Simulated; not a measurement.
# Au5Ce, a composed functional: a self-consistent calculation at fixed positions

Program: an electronic-structure code (development build), plane waves with its own PAW datasets. The cell is a known structure type with other elements put in, then strained and with its atoms displaced. It was generated, and needn't be a real material.

## Input

Lengths are in Å, energies in eV and positions fractional. Keys for the starting density, mixing and convergence are left out.

```yaml
crystal:
  lattice:
    - [5.518642, -0.095349, -0.112129]
    - [-2.841896, 4.857709, 0.002995]
    - [-0.092, -0.050278, 4.441623]
  atoms:
    - { symbol: Au, position: [0.33257, 0.662641, 0.012177] }
    - { symbol: Au, position: [0.650804, 0.335825, 0.987502] }
    - { symbol: Ce, position: [0.001905, 0.003729, 0.972196] }
    - { symbol: Au, position: [0.504848, 0.000743, 0.526164] }
    - { symbol: Au, position: [0.487765, 0.50613, 0.493808] }
    - { symbol: Au, position: [0.981699, 0.476191, 0.514635] }
kpoints:
  mp_grid: { grid: [4, 4, 4], shift: [0.5, 0.0, 0.0] }
magnetization:
  spin_polarized: false
scf:
  occupations: { method: fermi_dirac, width: 0.0105 }
  lower_state_search: standard
hamiltonian:
  pseudopotentials: { kind: paw }
  xc: { exchange: r2scan, correlation: pbesol }
basis:
  ecutwfc: 500
```

## Result

- Free energy: -72488.9799 eV per cell, -12081.4967 eV per atom (its zero depends on the PAW datasets)
- Energy extrapolated to zero smearing: -72488.9782 eV per cell
- Valence electrons: 107
- k-points at the start of the run: 32
- Spin: not polarised

Electrons near each atom are the smooth valence density's integral over a sphere (radii in Å: Au 1.40, Ce 1.40). The spheres may overlap, only waves up to 11 Å⁻¹ are summed, and the values aren't ionic charges.

| Atom | Electrons |
|---|---|
| Au 1 | 18.08 |
| Au 2 | 18.09 |
| Ce 3 | 9.21 |
| Au 4 | 18.09 |
| Au 5 | 18.08 |
| Au 6 | 18.08 |

Long-wave Fourier components of the smooth valence density, as its integral over the cell times exp(-iG·r), in electrons:

| h k l | d, Å | Re | Im |
|---|---|---|---|
| 1 -1 0 | 4.856 | -21.6 | 2.20 |
| 0 1 0 | 4.807 | -23.7 | -2.07 |
| 1 0 0 | 4.711 | -24.5 | 0.09 |
| 0 0 1 | 4.438 | -7.61 | 4.59 |
| 1 -1 -1 | 3.317 | 4.92 | 0.04 |
| 1 0 -1 | 3.309 | 5.99 | -2.06 |
| 0 1 -1 | 3.300 | 2.80 | -1.07 |
| 1 -1 1 | 3.236 | 8.12 | -5.38 |
| 0 1 1 | 3.223 | 6.43 | 3.55 |
| 1 0 1 | 3.157 | 2.01 | -1.24 |
| 1 -2 0 | 2.814 | 14.8 | -2.39 |
| 2 -1 0 | 2.756 | 14.5 | -1.39 |
| 1 1 0 | 2.729 | 14.7 | -0.93 |
| 2 -2 0 | 2.428 | 19.3 | -0.01 |

This state isn't known to be the ground state.
